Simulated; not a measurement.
# Hf2Co4Sn2, PBE: a self-consistent calculation at fixed positions

Program: an electronic-structure code (development build), plane waves with its own PAW datasets. The cell is strained, with displaced atoms. It was generated, and needn't be a real material.

## Input

Lengths are in Å, energies in eV and positions fractional. Keys for the starting density, mixing and convergence are left out.

```yaml
crystal:
  lattice:
    - [-3.103178, 6.163872, 3.067421]
    - [3.11223, -0.009607, 3.095686]
    - [3.105003, 3.084039, -0.002381]
  atoms:
    - { symbol: Hf, position: [0.010945, 0.984973, 0.024627] }
    - { symbol: Hf, position: [0.494504, 0.457389, 0.050037] }
    - { symbol: Co, position: [0.106431, 0.38979, 0.269079] }
    - { symbol: Co, position: [0.642221, 0.878806, 0.294401] }
    - { symbol: Co, position: [0.38258, 0.075897, 0.693456] }
    - { symbol: Co, position: [0.86172, 0.659211, 0.763114] }
    - { symbol: Sn, position: [0.247274, 0.7589, 0.471021] }
    - { symbol: Sn, position: [0.775574, 0.317028, 0.462424] }
kpoints:
  mp_grid: { grid: [3, 5, 5], shift: [0.0, 0.5, 0.5] }
magnetization:
  spin_polarized: false
scf:
  occupations: { method: fermi_dirac }
  lower_state_search: "off"
hamiltonian:
  pseudopotentials: { kind: paw }
  xc: pbe
basis:
  ecutwfc: 420
```

## Result

- Free energy: -63996.8229 eV per cell, -7999.6029 eV per atom (its zero depends on the PAW datasets)
- Energy extrapolated to zero smearing: -63996.6987 eV per cell
- Valence electrons: 148
- k-points at the start of the run: 38
- Spin: not polarised

Electrons near each atom are the smooth valence density's integral over a sphere (radii in Å: Hf 1.40, Co 1.39, Sn 1.40). The spheres may overlap, only waves up to 11 Å⁻¹ are summed, and the values aren't ionic charges.

| Atom | Electrons |
|---|---|
| Hf 1 | 24.32 |
| Hf 2 | 24.28 |
| Co 3 | 17.13 |
| Co 4 | 16.91 |
| Co 5 | 17.10 |
| Co 6 | 16.98 |
| Sn 7 | 12.58 |
| Sn 8 | 12.74 |

Long-wave Fourier components of the smooth valence density, as the integral over the cell of the density times exp(-iG·r), in electrons:

| h k l | d, Å | Re | Im |
|---|---|---|---|
| 1 0 0 | 7.125 | 3.19 | 1.40 |
| 0 1 1 | 3.743 | -8.77 | 6.37 |
| 0 1 0 | 3.737 | 1.46 | 3.55 |
| 1 0 1 | 3.727 | 4.61 | -0.09 |
| 1 -1 0 | 3.584 | 17.0 | -9.62 |
| 0 0 1 | 3.573 | 9.99 | -13.1 |
| 1 1 1 | 3.570 | 32.3 | 0.76 |
| 2 0 0 | 3.563 | 19.4 | 1.75 |
| 1 -1 -1 | 3.106 | 5.81 | -2.46 |
| 1 1 0 | 3.090 | -0.76 | 0.57 |
| 2 0 1 | 3.085 | 1.39 | -8.15 |
| 2 -1 0 | 2.846 | 1.94 | 10.3 |
| 1 0 -1 | 2.839 | 4.04 | 1.01 |
| 2 1 1 | 2.828 | -13.2 | -4.23 |

This state isn't known to be the ground state. Spin polarisation was switched off, and a magnetic state may lie much lower.
